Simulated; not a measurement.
# Ba2P2Ag2, a composed functional: a self-consistent calculation at fixed positions

Program: an electronic-structure code (development build), plane waves with its own PAW datasets. The cell is strained, with displaced atoms. It was generated, and needn't be a real material.

## Input

Lengths are in Å, energies in eV and positions fractional. Keys for the starting density, mixing and convergence are left out.

```yaml
crystal:
  lattice:
    - [2.373634, 4.074166, 0.136172]
    - [-2.227239, 3.989645, 0.066384]
    - [0.137031, 0.229626, 8.837434]
  atoms:
    - { symbol: Ba, position: [0.023162, 0.995157, 9.0e-05] }
    - { symbol: Ba, position: [0.034201, 0.968701, 0.497575] }
    - { symbol: P, position: [0.365554, 0.330147, 0.232638] }
    - { symbol: P, position: [0.690496, 0.660181, 0.738403] }
    - { symbol: Ag, position: [0.306657, 0.330566, 0.752501] }
    - { symbol: Ag, position: [0.701306, 0.650345, 0.25619] }
kpoints:
  mp_grid: { grid: [5, 5, 2], shift: [0.0, 0.5, 0.5] }
magnetization:
  spin_polarized: false
scf:
  occupations: { method: cold, width: 0.2536 }
  lower_state_search: "off"
hamiltonian:
  pseudopotentials: { kind: paw }
  xc:
    exchange: { pbe: { weight: 1.0, kappa: 0.592, mu: 0.1887 } }
    correlation: pbe
basis:
  ecutwfc: 420
```

## Result

- Free energy: -28453.9521 eV per cell, -4742.3254 eV per atom (its zero depends on the PAW datasets)
- Energy extrapolated to zero smearing: -28453.9521 eV per cell
- Valence electrons: 68
- k-points at the start of the run: 25
- Spin: not polarised

Electrons near each atom are the smooth valence density's integral over a sphere (radii in Å: Ba 1.40, P 1.39, Ag 1.40). The spheres may overlap, only waves up to 11 Å⁻¹ are summed, and the values aren't ionic charges.

| Atom | Electrons |
|---|---|
| Ba 1 | 7.36 |
| Ba 2 | 7.35 |
| P 3 | 4.34 |
| P 4 | 4.36 |
| Ag 5 | 18.08 |
| Ag 6 | 18.06 |

Long-wave Fourier components of the smooth valence density, as the integral over the cell of the density times exp(-iG·r), in electrons:

| h k l | d, Å | Re | Im |
|---|---|---|---|
| 0 0 1 | 8.826 | -0.25 | -0.11 |
| 0 0 2 | 4.413 | -25.9 | 0.69 |
| 1 0 0 | 4.054 | -2.46 | -1.09 |
| 1 1 0 | 4.026 | -11.0 | -0.94 |
| 0 1 0 | 3.933 | -8.69 | 0.12 |
| 1 0 1 | 3.758 | 22.8 | -0.80 |
| 1 1 1 | 3.735 | -17.6 | -0.95 |
| 1 0 -1 | 3.615 | -22.5 | -0.84 |
| 1 1 -1 | 3.595 | 17.8 | 2.10 |
| 0 1 -1 | 3.593 | -19.2 | -3.03 |
| 0 1 1 | 3.592 | 19.7 | -0.59 |
| 1 0 2 | 3.065 | 16.6 | -1.77 |
| 1 1 2 | 3.052 | 25.3 | -0.61 |
| 0 0 3 | 2.942 | 0.71 | -0.27 |

This state isn't known to be the ground state.
